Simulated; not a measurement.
# C8As6, r2SCAN: a self-consistent calculation at fixed positions

Program: an electronic-structure code (development build), plane waves with its own PAW datasets. The cell is a known structure type with other elements put in, then strained and with its atoms displaced. It was generated, and needn't be a real material.

## Input

Lengths are in Å, energies in eV and positions fractional. Keys for the starting density, mixing and convergence are left out.

```yaml
crystal:
  lattice:
    - [-3.540771, 3.580477, 3.483749]
    - [3.558301, -3.585176, 3.505977]
    - [3.528795, 3.5732, -3.488448]
  atoms:
    - { symbol: C, position: [0.123314, 0.144343, 0.145038] }
    - { symbol: C, position: [0.929764, 0.507082, 0.009119] }
    - { symbol: C, position: [0.452044, 0.944016, 0.320924] }
    - { symbol: C, position: [0.964452, 0.86724, 0.461662] }
    - { symbol: C, position: [0.398144, 0.511721, 0.002244] }
    - { symbol: C, position: [0.626082, 0.638619, 0.677253] }
    - { symbol: C, position: [0.060887, 0.378914, 0.524243] }
    - { symbol: C, position: [0.516, 0.971114, 0.871045] }
    - { symbol: As, position: [0.181395, 0.576921, 0.366] }
    - { symbol: As, position: [0.34989, 0.199902, 0.619413] }
    - { symbol: As, position: [0.762629, 0.891937, 0.130668] }
    - { symbol: As, position: [0.121259, 0.769887, 0.871107] }
    - { symbol: As, position: [0.634723, 0.412384, 0.277473] }
    - { symbol: As, position: [0.852126, 0.087179, 0.733419] }
kpoints:
  mp_grid: { grid: [4, 4, 4], shift: [0.0, 0.0, 0.0] }
magnetization:
  spin_polarized: false
scf:
  occupations: { method: tetrahedron }
  lower_state_search: "off"
hamiltonian:
  pseudopotentials: { kind: paw }
  xc: r2scan
basis:
  ecutwfc: 500
```

## Result

- Free energy: -31166.4781 eV per cell, -2226.1770 eV per atom (its zero depends on the PAW datasets)
- Valence electrons: 122
- k-points at the start of the run: 36
- Spin: not polarised

Electrons near each atom are the smooth valence density's integral over a sphere (radii in Å: C 1.06, As 1.40). The spheres may overlap, only waves up to 11 Å⁻¹ are summed, and the values aren't ionic charges.

| Atom | Electrons |
|---|---|
| C 1 | 3.43 |
| C 2 | 3.43 |
| C 3 | 3.24 |
| C 4 | 3.58 |
| C 5 | 3.33 |
| C 6 | 3.29 |
| C 7 | 3.52 |
| C 8 | 3.37 |
| As 9 | 14.37 |
| As 10 | 13.94 |
| As 11 | 14.26 |
| As 12 | 13.95 |
| As 13 | 13.80 |
| As 14 | 13.92 |

Long-wave Fourier components of the smooth valence density, as its integral over the cell times exp(-iG·r), in electrons:

| h k l | d, Å | Re | Im |
|---|---|---|---|
| 1 -1 0 | 5.043 | 2.99 | 0.10 |
| 0 0 1 | 5.026 | -2.30 | -1.52 |
| 0 1 -1 | 5.003 | 3.26 | -3.47 |
| 1 0 0 | 4.996 | 7.43 | 0.13 |
| 0 1 0 | 4.989 | 3.63 | 3.27 |
| 1 0 -1 | 4.964 | -3.28 | 4.35 |
| 1 -1 1 | 3.577 | 0.41 | 2.24 |
| 1 -1 -1 | 3.543 | -0.90 | 2.27 |
| 1 1 -1 | 3.495 | 6.04 | -1.82 |
| 1 -2 1 | 2.912 | -13.7 | -17.1 |
| 2 -1 0 | 2.904 | -20.4 | 26.5 |
| 1 0 1 | 2.902 | 11.6 | 17.5 |
| 0 1 -2 | 2.900 | 14.0 | 24.4 |
| 1 -2 0 | 2.900 | 15.1 | 22.4 |

This state isn't known to be the ground state.
